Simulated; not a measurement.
# B2Be4O6F2, a composed functional: a self-consistent calculation at fixed positions

Program: an electronic-structure code (development build), plane waves with its own PAW datasets. The cell matches entry 4347898 of the Crystallography Open Database, at 0.988 times its volume per atom.

## Input

Lengths are in Å, energies in eV and positions fractional. Keys for the starting density, mixing and convergence are left out.

```yaml
crystal:
  lattice:
    - [4.424442, 0.0, 0.0]
    - [-2.212221, 3.831685, 0.0]
    - [-2.212221, 1.277228, 8.284669]
  atoms:
    - { symbol: B, position: [0.75, 0.25, 0.2501] }
    - { symbol: B, position: [0.25, 0.75, 0.7499] }
    - { symbol: Be, position: [0.43716, 0.56284, 0.31148] }
    - { symbol: Be, position: [0.06284, 0.93716, 0.18852] }
    - { symbol: Be, position: [0.56284, 0.43716, 0.68852] }
    - { symbol: Be, position: [0.93716, 0.06284, 0.81148] }
    - { symbol: O, position: [0.05878, 0.25, 0.2501] }
    - { symbol: O, position: [0.75, 0.55868, 0.2501] }
    - { symbol: O, position: [0.44132, 0.94122, 0.2501] }
    - { symbol: O, position: [0.94122, 0.75, 0.7499] }
    - { symbol: O, position: [0.25, 0.44132, 0.7499] }
    - { symbol: O, position: [0.55868, 0.05878, 0.7499] }
    - { symbol: F, position: [0.5, 0.5, 0.5] }
    - { symbol: F, position: [0.0, 0.0, 0.0] }
kpoints:
  mp_grid: { grid: [5, 5, 2], shift: [0.5, 0.5, 0.5] }
magnetization:
  spin_polarized: false
scf:
  occupations: { method: methfessel_paxton, width: 0.0246 }
  lower_state_search: "off"
hamiltonian:
  pseudopotentials: { kind: paw }
  xc:
    exchange: { pbe: { weight: 1.0, kappa: 1.109, mu: 0.1897 } }
    correlation: { pbe: { weight: 1.0, beta: 0.0738 } }
basis:
  ecutwfc: 420
```

## Result

- Free energy: -5702.5766 eV per cell, -407.3269 eV per atom (its zero depends on the PAW datasets)
- Energy extrapolated to zero smearing: -5702.5766 eV per cell
- Valence electrons: 64
- k-points at the start of the run: 25
- Spin: not polarised

Electrons near each atom are the smooth valence density's integral over a sphere (radii in Å: B 1.15, Be 1.31, O 0.95, F 0.96). The spheres may overlap, only waves up to 11 Å⁻¹ are summed, and the values aren't ionic charges.

| Atom | Electrons |
|---|---|
| B 1 | 5.46 |
| B 2 | 5.46 |
| Be 3 | 4.95 |
| Be 4 | 4.94 |
| Be 5 | 4.95 |
| Be 6 | 4.94 |
| O 7 | 6.02 |
| O 8 | 6.02 |
| O 9 | 6.02 |
| O 10 | 6.02 |
| O 11 | 6.02 |
| O 12 | 6.02 |
| F 13 | 6.83 |
| F 14 | 6.83 |

Long-wave Fourier components of the smooth valence density, as the integral over the cell of the density times exp(-iG·r), in electrons:

| h k l | d, Å | Re | Im |
|---|---|---|---|
| 0 0 1 | 8.285 | -0.03 | 0.00 |
| 0 0 2 | 4.142 | -25.1 | 0.00 |
| 0 1 1 | 3.662 | 8.30 | 0.00 |
| 1 0 -1 | 3.662 | 8.30 | 0.00 |
| 1 -1 0 | 3.662 | 8.30 | 0.00 |
| 0 1 -1 | 3.261 | 16.6 | 0.00 |
| 1 0 1 | 3.261 | 16.6 | 0.00 |
| 1 -1 -2 | 3.261 | 16.6 | 0.00 |
| 0 0 3 | 2.762 | 0.05 | 0.00 |
| 0 1 3 | 2.413 | 12.4 | 0.00 |
| 1 0 -3 | 2.413 | 12.4 | 0.00 |
| 1 -1 2 | 2.413 | 12.4 | 0.00 |
| 1 1 0 | 2.212 | 0.51 | 0.00 |
| 1 -2 -1 | 2.212 | 0.51 | 0.00 |

This state isn't known to be the ground state.
